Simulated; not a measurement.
# SrSb2O6N, a composed functional: a self-consistent calculation at fixed positions

Program: an electronic-structure code (development build), plane waves with its own PAW datasets. The cell is a crystal's, with a point defect. It was generated, and needn't be a real material.

## Input

Lengths are in Å, energies in eV and positions fractional. Keys for the starting density, mixing and convergence are left out.

```yaml
crystal:
  lattice:
    - [3.006779, 4.971921, -0.020478]
    - [-2.665992, 4.775167, -0.08389]
    - [0.064537, -0.061325, 5.399855]
  atoms:
    - { symbol: Sr, position: [0.003046, 0.003264, 0.987878] }
    - { symbol: Sb, position: [0.360227, 0.317355, 0.517262] }
    - { symbol: Sb, position: [0.64902, 0.68505, 0.531408] }
    - { symbol: O, position: [0.416854, 0.579869, 0.308092] }
    - { symbol: O, position: [0.977166, 0.38173, 0.346518] }
    - { symbol: O, position: [0.589785, 0.013705, 0.277978] }
    - { symbol: O, position: [0.020669, 0.597938, 0.687741] }
    - { symbol: O, position: [0.631326, 0.377806, 0.663629] }
    - { symbol: O, position: [0.35608, 0.008163, 0.686255] }
    - { symbol: "N", position: [0.280647, 0.363794, 0.8932] }
kpoints:
  mp_grid: { grid: [4, 4, 4], shift: [0.5, 0.0, 0.0] }
magnetization:
  spin_polarized: false
scf:
  occupations: { method: fermi_dirac }
  lower_state_search: "off"
hamiltonian:
  pseudopotentials: { kind: paw }
  xc: { exchange: { rpbe: 0.38, b88: 0.62 }, correlation: lda }
total_charge: -1
basis:
  ecutwfc: 420
```

## Result

- Free energy: -20550.7635 eV per cell, -2055.0763 eV per atom (its zero depends on the PAW datasets)
- Energy extrapolated to zero smearing: -20550.7320 eV per cell
- Valence electrons: 82
- k-points at the start of the run: 32
- Spin: not polarised

Electrons near each atom are the smooth valence density's integral over a sphere (radii in Å: Sr 1.40, Sb 1.40, O 0.95, N 1.02). The spheres may overlap, only waves up to 11 Å⁻¹ are summed, and the values aren't ionic charges.

| Atom | Electrons |
|---|---|
| Sr 1 | 7.96 |
| Sb 2 | 14.11 |
| Sb 3 | 13.88 |
| O 4 | 5.77 |
| O 5 | 5.71 |
| O 6 | 5.73 |
| O 7 | 5.75 |
| O 8 | 5.93 |
| O 9 | 5.86 |
| N 10 | 4.62 |

Long-wave Fourier components of the smooth valence density, as its integral over the cell times exp(-iG·r), in electrons:

| h k l | d, Å | Re | Im |
|---|---|---|---|
| 0 0 1 | 5.398 | -26.4 | 6.60 |
| 1 0 0 | 5.049 | -14.0 | -4.08 |
| 1 1 0 | 4.864 | -11.1 | 1.94 |
| 0 1 0 | 4.750 | -11.7 | -5.92 |
| 1 0 1 | 3.705 | 21.5 | -2.59 |
| 1 0 -1 | 3.670 | 14.2 | -4.59 |
| 1 1 -1 | 3.656 | 14.5 | 6.46 |
| 0 1 -1 | 3.624 | 15.1 | 1.89 |
| 1 1 1 | 3.572 | 13.0 | 1.07 |
| 0 1 1 | 3.511 | 16.0 | -2.70 |
| 2 1 0 | 2.903 | 13.1 | 0.99 |
| 1 -1 0 | 2.831 | 11.6 | -0.42 |
| 1 2 0 | 2.732 | 10.7 | -2.11 |
| 0 0 2 | 2.699 | 3.58 | -2.84 |

This state isn't known to be the ground state.
